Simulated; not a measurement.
# Tb6Ti2, a composed functional: a self-consistent calculation at fixed positions

Program: an electronic-structure code (development build), plane waves with its own PAW datasets. The cell is disordered. It was generated, and needn't be a real material.

## Input

Lengths are in Å, energies in eV and positions fractional. Keys for the starting density, mixing and convergence are left out.

```yaml
crystal:
  lattice:
    - [5.924403, 1.451628, 1.22321]
    - [-0.588037, 5.541234, 1.266349]
    - [1.395951, -0.907191, 6.334971]
  atoms:
    - { symbol: Tb, position: [0.592446, 0.219302, 0.87533] }
    - { symbol: Tb, position: [0.156113, 0.485923, 0.16899] }
    - { symbol: Tb, position: [0.902487, 0.077758, 0.420905] }
    - { symbol: Tb, position: [0.322873, 0.238238, 0.531718] }
    - { symbol: Tb, position: [0.711098, 0.610496, 0.560473] }
    - { symbol: Tb, position: [0.749662, 0.807395, 0.105147] }
    - { symbol: Ti, position: [0.210242, 0.959245, 0.988466] }
    - { symbol: Ti, position: [0.30255, 0.748707, 0.446957] }
kpoints:
  mp_grid: { grid: [3, 3, 3], shift: [0.5, 0.5, 0.5] }
magnetization:
  spin_polarized: false
scf:
  occupations: { method: fermi_dirac }
  lower_state_search: "off"
hamiltonian:
  pseudopotentials: { kind: paw }
  xc:
    exchange: { pbe: { weight: 1.0, kappa: 1.253, mu: 0.2598 } }
    correlation: pbesol
basis:
  ecutwfc: 420
```

## Result

- Free energy: -65093.0676 eV per cell, -8136.6334 eV per atom (its zero depends on the PAW datasets)
- Energy extrapolated to zero smearing: -65091.1472 eV per cell
- Valence electrons: 138
- k-points at the start of the run: 14
- Spin: not polarised

Electrons near each atom are the smooth valence density's integral over a sphere (radii in Å: Tb 1.40, Ti 1.40). The spheres may overlap, only waves up to 11 Å⁻¹ are summed, and the values aren't ionic charges.

| Atom | Electrons |
|---|---|
| Tb 1 | 17.16 |
| Tb 2 | 17.20 |
| Tb 3 | 17.22 |
| Tb 4 | 17.03 |
| Tb 5 | 17.13 |
| Tb 6 | 17.09 |
| Ti 7 | 10.79 |
| Ti 8 | 10.86 |

Long-wave Fourier components of the smooth valence density, as its integral over the cell times exp(-iG·r), in electrons:

| h k l | d, Å | Re | Im |
|---|---|---|---|
| 0 0 1 | 6.109 | -12.7 | -14.1 |
| 1 0 0 | 5.725 | -3.18 | 2.43 |
| 0 1 0 | 5.629 | 5.59 | -2.67 |
| 1 0 1 | 5.205 | -9.33 | -21.5 |
| 1 1 0 | 4.385 | -9.47 | 13.2 |
| 0 1 -1 | 4.149 | -10.2 | 3.01 |
| 0 1 1 | 4.131 | 21.9 | 7.11 |
| 1 1 1 | 4.129 | -0.92 | 24.4 |
| 1 -1 0 | 3.724 | 17.2 | -1.48 |
| 1 0 -1 | 3.587 | 6.90 | 23.2 |
| 1 -1 1 | 3.574 | 12.0 | -7.41 |
| 1 0 2 | 3.212 | -5.30 | -7.06 |
| 1 1 -1 | 3.179 | -13.6 | 11.2 |
| 0 0 2 | 3.054 | 35.7 | -6.88 |

This state isn't known to be the ground state.
